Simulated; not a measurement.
# H8Tl2Ga2, PBE: a self-consistent calculation at fixed positions

Program: an electronic-structure code (development build), plane waves with its own PAW datasets. The cell is a known structure type with other elements put in, at an estimated volume. It was generated, and needn't be a real material.

## Input

Lengths are in Å, energies in eV and positions fractional. Keys for the starting density, mixing and convergence are left out.

```yaml
crystal:
  lattice:
    - [3.626979, 3.334468, 0.0]
    - [3.626979, -3.334468, 0.0]
    - [0.0, 0.0, -7.276367]
  atoms:
    - { symbol: H, position: [0.1744, 0.1998, 0.75] }
    - { symbol: H, position: [0.8256, 0.8002, 0.25] }
    - { symbol: H, position: [0.1998, 0.1744, 0.25] }
    - { symbol: H, position: [0.8002, 0.8256, 0.75] }
    - { symbol: H, position: [0.6911, 0.3089, 0.572] }
    - { symbol: H, position: [0.3089, 0.6911, 0.072] }
    - { symbol: H, position: [0.3089, 0.6911, 0.428] }
    - { symbol: H, position: [0.6911, 0.3089, 0.928] }
    - { symbol: Tl, position: [0.3534, 0.6466, 0.75] }
    - { symbol: Tl, position: [0.6466, 0.3534, 0.25] }
    - { symbol: Ga, position: [0.839, 0.161, 0.75] }
    - { symbol: Ga, position: [0.161, 0.839, 0.25] }
kpoints:
  mp_grid: { grid: [4, 4, 3], shift: [0.5, 0.5, 0.0] }
magnetization:
  spin_polarized: false
scf:
  occupations: { method: fermi_dirac, width: 0.0444 }
  lower_state_search: "off"
hamiltonian:
  pseudopotentials: { kind: paw }
  xc: pbe
basis:
  ecutwfc: 420
```

## Result

- Free energy: -30579.3171 eV per cell, -2548.2764 eV per atom (its zero depends on the PAW datasets)
- Energy extrapolated to zero smearing: -30579.3171 eV per cell
- Valence electrons: 60
- k-points at the start of the run: 12
- Spin: not polarised

Electrons near each atom are the smooth valence density's integral over a sphere (radii in Å: H 0.66, Tl 1.40, Ga 1.40). The spheres may overlap, only waves up to 11 Å⁻¹ are summed, and the values aren't ionic charges.

| Atom | Electrons |
|---|---|
| H 1 | 0.65 |
| H 2 | 0.65 |
| H 3 | 0.65 |
| H 4 | 0.65 |
| H 5 | 0.67 |
| H 6 | 0.67 |
| H 7 | 0.67 |
| H 8 | 0.67 |
| Tl 9 | 11.20 |
| Tl 10 | 11.20 |
| Ga 11 | 12.41 |
| Ga 12 | 12.41 |

Long-wave Fourier components of the smooth valence density, as its integral over the cell times exp(-iG·r), in electrons:

| h k l | d, Å | Re | Im |
|---|---|---|---|
| 0 1 0 | 4.910 | -0.18 | 0.00 |
| 1 0 0 | 4.910 | -0.18 | 0.00 |
| 0 1 1 | 4.070 | 4.88 | 0.00 |
| 0 1 -1 | 4.070 | -4.88 | 0.00 |
| 1 0 1 | 4.070 | -4.88 | 0.00 |
| 1 0 -1 | 4.070 | 4.88 | 0.00 |
| 0 0 2 | 3.638 | -37.7 | 0.00 |
| 1 1 0 | 3.627 | 37.3 | 0.00 |
| 1 -1 0 | 3.334 | -11.8 | 0.00 |
| 1 -1 1 | 3.031 | -29.5 | 0.00 |
| 1 -1 -1 | 3.031 | 29.5 | 0.00 |
| 0 1 2 | 2.923 | -3.06 | 0.00 |
| 0 1 -2 | 2.923 | -3.06 | 0.00 |
| 1 0 2 | 2.923 | -3.06 | 0.00 |

This state isn't known to be the ground state.
